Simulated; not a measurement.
# F6CrHg, PBE +U: a self-consistent calculation at fixed positions

Program: an electronic-structure code (development build), plane waves with its own PAW datasets. The cell is strained, with displaced atoms. It was generated, and needn't be a real material.

## Input

Lengths are in Å, energies in eV and positions fractional. Keys for the starting density, mixing and convergence are left out.

```yaml
crystal:
  lattice:
    - [5.071896, 0.097365, 0.055242]
    - [-2.451628, 4.477543, 0.015584]
    - [-0.00499, -2.97122, 4.826814]
  atoms:
    - { symbol: F, position: [0.254262, 0.912244, 0.787073] }
    - { symbol: F, position: [0.849335, 0.050954, 0.733451] }
    - { symbol: F, position: [0.622112, 0.546776, 0.795605] }
    - { symbol: F, position: [0.755395, 0.167629, 0.194777] }
    - { symbol: F, position: [0.105702, 0.814088, 0.192435] }
    - { symbol: F, position: [0.354593, 0.418432, 0.211883] }
    - { symbol: Cr, position: [0.980007, 0.976073, 0.980966] }
    - { symbol: Hg, position: [0.43777, 0.986634, 0.556919] }
kpoints:
  mp_grid: { grid: [4, 5, 4], shift: [0.5, 0.5, 0.5] }
magnetization:
  spin_polarized: true
scf:
  occupations: { method: methfessel_paxton, width: 0.0622 }
hamiltonian:
  pseudopotentials: { kind: paw }
  xc: pbe
  hubbard: { projectors: atomic, sites: [{ species: Cr, l: d, u_eff: 1.41 }] }
basis:
  ecutwfc: 420
```

## Result

- Free energy: -22035.9695 eV per cell, -2754.4962 eV per atom (its zero depends on the PAW datasets)
- Energy extrapolated to zero smearing: -22035.9695 eV per cell
- Valence electrons: 76
- k-points at the start of the run: 40
- Spin: collinear
- Total spin moment of the cell: about 2.0 μB

Electrons near each atom are the smooth valence density's integral over a sphere (radii in Å: F 0.96, Cr 1.40, Hg 1.40). The spheres may overlap, only waves up to 11 Å⁻¹ are summed, and the values aren't ionic charges. The spin moments are the program's own, from other spheres that don't overlap.

| Atom | Electrons | Spin moment, μB |
|---|---|---|
| F 1 | 7.04 | 0.00 |
| F 2 | 6.75 | 0.01 |
| F 3 | 6.71 | 0.00 |
| F 4 | 6.63 | -0.03 |
| F 5 | 6.67 | -0.02 |
| F 6 | 6.65 | -0.02 |
| Cr 7 | 14.53 | 1.67 |
| Hg 8 | 19.26 | -0.02 |

Eigenvalues of the Hubbard occupation matrices (spin up; spin down):

- Cr 7 3d: 0.46 0.49 0.52 0.97 0.97; 0.24 0.25 0.29 0.42 0.44

Long-wave Fourier components of the smooth valence density, as its integral over the cell times exp(-iG·r), in electrons:

| h k l | d, Å | Re | Im |
|---|---|---|---|
| 0 0 1 | 4.854 | 4.75 | 7.35 |
| 1 0 0 | 4.328 | -3.20 | -3.89 |
| 0 1 -1 | 4.297 | 2.13 | -10.8 |
| 1 -1 0 | 4.160 | -0.89 | -7.23 |
| 0 1 0 | 3.874 | 30.0 | 3.12 |
| 1 0 -1 | 3.778 | 25.6 | 10.7 |
| 1 -1 1 | 3.751 | 25.7 | 1.95 |
| 1 0 1 | 2.868 | 15.0 | -0.08 |
| 0 1 -2 | 2.811 | 16.1 | 10.4 |
| 1 -1 -1 | 2.780 | 16.0 | -0.62 |
| 1 1 -1 | 2.635 | 4.99 | 9.96 |
| 1 -2 1 | 2.550 | 6.05 | 0.81 |
| 2 -1 0 | 2.534 | -0.17 | 7.30 |
| 0 1 1 | 2.470 | -7.05 | 9.88 |

This state isn't known to be the ground state.
